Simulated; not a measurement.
# O4Ir2Hg2Na4, r2SCAN: a self-consistent calculation at fixed positions

Program: an electronic-structure code (development build), plane waves with its own PAW datasets. The cell is a known structure type with other elements put in, then strained and with its atoms displaced. It was generated, and needn't be a real material.

## Input

Lengths are in Å, energies in eV and positions fractional. Keys for the starting density, mixing and convergence are left out.

```yaml
crystal:
  lattice:
    - [10.054932, -0.020252, -0.054281]
    - [-0.010805, 5.264071, -0.060851]
    - [-0.02117, -0.044482, 3.890465]
  atoms:
    - { symbol: O, position: [0.126191, 0.743114, 0.990821] }
    - { symbol: O, position: [0.863641, 0.252744, 0.982957] }
    - { symbol: O, position: [0.660307, 0.734143, 0.504983] }
    - { symbol: O, position: [0.347152, 0.274453, 0.51638] }
    - { symbol: Ir, position: [0.983428, 0.01871, 0.035719] }
    - { symbol: Ir, position: [0.494059, 0.503541, 0.499449] }
    - { symbol: Hg, position: [0.004646, 0.524791, 0.488469] }
    - { symbol: Hg, position: [0.472379, 0.993578, 0.988724] }
    - { symbol: Na, position: [0.2527, 0.403229, 0.02148] }
    - { symbol: Na, position: [0.733565, 0.593369, 0.997313] }
    - { symbol: Na, position: [0.75396, 0.05965, 0.504426] }
    - { symbol: Na, position: [0.251788, 0.86114, 0.503962] }
kpoints:
  mp_grid: { grid: [2, 4, 5], shift: [0.0, 0.0, 0.0] }
magnetization:
  spin_polarized: false
scf:
  occupations: { method: fermi_dirac }
  lower_state_search: "off"
hamiltonian:
  pseudopotentials: { kind: paw }
  xc: r2scan
total_charge: -1
basis:
  ecutwfc: 500
```

## Result

- Free energy: -59768.3081 eV per cell, -4980.6923 eV per atom (its zero depends on the PAW datasets)
- Energy extrapolated to zero smearing: -59768.0622 eV per cell
- Valence electrons: 135
- k-points at the start of the run: 22
- Spin: not polarised

Electrons near each atom are the smooth valence density's integral over a sphere (radii in Å: O 0.95, Ir 1.40, Hg 1.40, Na 1.40). The spheres may overlap, only waves up to 11 Å⁻¹ are summed, and the values aren't ionic charges.

| Atom | Electrons |
|---|---|
| O 1 | 5.62 |
| O 2 | 5.79 |
| O 3 | 5.66 |
| O 4 | 5.68 |
| Ir 5 | 16.39 |
| Ir 6 | 16.00 |
| Hg 7 | 18.55 |
| Hg 8 | 18.56 |
| Na 9 | 8.52 |
| Na 10 | 8.55 |
| Na 11 | 8.64 |
| Na 12 | 8.40 |

Long-wave Fourier components of the smooth valence density, as its integral over the cell times exp(-iG·r), in electrons:

| h k l | d, Å | Re | Im |
|---|---|---|---|
| 1 0 0 | 10.054 | 0.70 | -2.41 |
| 0 1 0 | 5.263 | -2.32 | 5.20 |
| 2 0 0 | 5.027 | 23.7 | 7.93 |
| 1 -1 0 | 4.671 | -3.16 | 2.09 |
| 1 1 0 | 4.655 | -4.56 | 1.91 |
| 0 0 1 | 3.889 | -0.47 | -1.74 |
| 2 -1 0 | 3.643 | -19.9 | 9.51 |
| 1 0 -1 | 3.641 | 6.16 | 3.90 |
| 2 1 0 | 3.628 | 19.9 | 7.74 |
| 1 0 1 | 3.614 | 4.94 | -4.88 |
| 3 0 0 | 3.352 | 5.38 | -6.92 |
| 0 1 -1 | 3.163 | 25.4 | -6.14 |
| 0 1 1 | 3.094 | 24.2 | -5.22 |
| 2 0 -1 | 3.093 | 2.17 | 6.79 |

This state isn't known to be the ground state.
